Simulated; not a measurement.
# Bi3Sr, a composed functional: a self-consistent calculation at fixed positions

Program: an electronic-structure code (development build), plane waves with its own PAW datasets. The cell is a known structure type with other elements put in, then strained and with its atoms displaced. It was generated, and needn't be a real material.

## Input

Lengths are in Å, energies in eV and positions fractional. Keys for the starting density, mixing and convergence are left out.

```yaml
crystal:
  lattice:
    - [5.002308, 0.0013, 0.000798]
    - [0.0013, 5.027006, -0.002848]
    - [0.000798, -0.002848, 5.037591]
  atoms:
    - { symbol: Bi, position: [0.003462, 0.476613, 0.512655] }
    - { symbol: Bi, position: [0.467571, 0.994356, 0.489302] }
    - { symbol: Bi, position: [0.513141, 0.466176, 0.002059] }
    - { symbol: Sr, position: [0.008024, 0.013008, 0.009616] }
kpoints:
  mp_grid: { grid: [4, 4, 4], shift: [0.0, 0.0, 0.0] }
magnetization:
  spin_polarized: false
scf:
  occupations: { method: tetrahedron }
  lower_state_search: "off"
hamiltonian:
  pseudopotentials: { kind: paw }
  xc: { exchange: { slater: 0.18, pbe: 0.82 }, correlation: lyp }
basis:
  ecutwfc: 420
```

## Result

- Free energy: -40440.4403 eV per cell, -10110.1101 eV per atom (its zero depends on the PAW datasets)
- Valence electrons: 55
- k-points at the start of the run: 36
- Spin: not polarised

Electrons near each atom are the smooth valence density's integral over a sphere (radii in Å: Bi 1.40, Sr 1.40). The spheres may overlap, only waves up to 11 Å⁻¹ are summed, and the values aren't ionic charges.

| Atom | Electrons |
|---|---|
| Bi 1 | 12.84 |
| Bi 2 | 12.85 |
| Bi 3 | 12.85 |
| Sr 4 | 8.07 |

Long-wave Fourier components of the smooth valence density, as its integral over the cell times exp(-iG·r), in electrons:

| h k l | d, Å | Re | Im |
|---|---|---|---|
| 0 0 1 | 5.038 | -4.41 | -0.45 |
| 0 1 0 | 5.027 | -4.10 | -4.34 |
| 1 0 0 | 5.002 | -4.19 | -2.01 |
| 0 1 -1 | 3.560 | -3.86 | 0.17 |
| 0 1 1 | 3.556 | -3.70 | -2.98 |
| 1 0 1 | 3.550 | -4.14 | 3.69 |
| 1 0 -1 | 3.549 | -3.90 | 1.42 |
| 1 1 0 | 3.547 | -3.63 | -2.91 |
| 1 -1 0 | 3.545 | -4.00 | -2.51 |
| 1 1 -1 | 2.901 | 26.8 | 3.60 |
| 1 -1 1 | 2.901 | 26.4 | -2.52 |
| 1 1 1 | 2.899 | 26.7 | 2.67 |
| 1 -1 -1 | 2.898 | 26.8 | -1.61 |
| 0 0 2 | 2.519 | 22.5 | -0.76 |

This state isn't known to be the ground state.
